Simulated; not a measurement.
# La2Ni4, r2SCANh: a self-consistent calculation at fixed positions

Program: an electronic-structure code (development build), plane waves with its own PAW datasets. The cell is a known structure type with other elements put in, at an estimated volume. It was generated, and needn't be a real material.

## Input

Lengths are in Å, energies in eV and positions fractional. Keys for the starting density, mixing and convergence are left out.

```yaml
crystal:
  lattice:
    - [0.0, 3.72299818, 3.72299818]
    - [3.72299818, 0.0, 3.72299818]
    - [3.72299818, 3.72299818, 0.0]
  atoms:
    - { symbol: La, position: [0.0, 0.0, 0.0], spin: 0.0 }
    - { symbol: La, position: [0.25, 0.25, 0.25], spin: 0.0 }
    - { symbol: Ni, position: [0.625, 0.625, 0.625], spin: 2.0 }
    - { symbol: Ni, position: [0.125, 0.625, 0.625], spin: 2.0 }
    - { symbol: Ni, position: [0.625, 0.625, 0.125], spin: 2.0 }
    - { symbol: Ni, position: [0.625, 0.125, 0.625], spin: 2.0 }
kpoints:
  mp_grid: { grid: [4, 4, 4], shift: [0, 0, 0] }
magnetization:
  spin_polarized: true
scf:
  occupations: { method: fermi_dirac }
hamiltonian:
  pseudopotentials: { kind: paw }
  xc: r2scanh
basis:
  ecutwfc: 500
```

## Result

- Free energy: -35906.4851 eV per cell, -5984.4142 eV per atom (its zero depends on the PAW datasets)
- Energy extrapolated to zero smearing: -35906.4578 eV per cell
- Valence electrons: 94
- k-points at the start of the run: 8
- Spin: collinear, with every site's spin moment under 0.01 μB

Electrons near each atom are the smooth valence density's integral over a sphere (radii in Å: La 1.40, Ni 1.38). The spheres may overlap, only waves up to 11 Å⁻¹ are summed, and the values aren't ionic charges.

| Atom | Electrons |
|---|---|
| La 1 | 8.39 |
| La 2 | 8.39 |
| Ni 3 | 17.59 |
| Ni 4 | 17.59 |
| Ni 5 | 17.59 |
| Ni 6 | 17.59 |

Long-wave Fourier components of the smooth valence density, as its integral over the cell times exp(-iG·r), in electrons:

| h k l | d, Å | Re | Im |
|---|---|---|---|
| 0 0 1 | 4.299 | -15.7 | 15.7 |
| 0 1 0 | 4.299 | -15.7 | 15.7 |
| 1 0 0 | 4.299 | -15.7 | 15.7 |
| 1 1 1 | 4.299 | -15.7 | -15.7 |
| 0 1 -1 | 2.633 | 6.09 | 0.00 |
| 1 0 -1 | 2.633 | 6.09 | 0.00 |
| 1 1 2 | 2.633 | 6.09 | 0.00 |
| 1 2 1 | 2.633 | 6.09 | 0.00 |
| 1 -1 0 | 2.633 | 6.09 | 0.00 |
| 2 1 1 | 2.633 | 6.09 | 0.00 |
| 0 1 2 | 2.245 | 18.3 | 18.3 |
| 0 2 1 | 2.245 | 18.3 | 18.3 |
| 1 0 2 | 2.245 | 18.3 | 18.3 |
| 1 1 -1 | 2.245 | 18.3 | -18.3 |

This state isn't known to be the ground state.
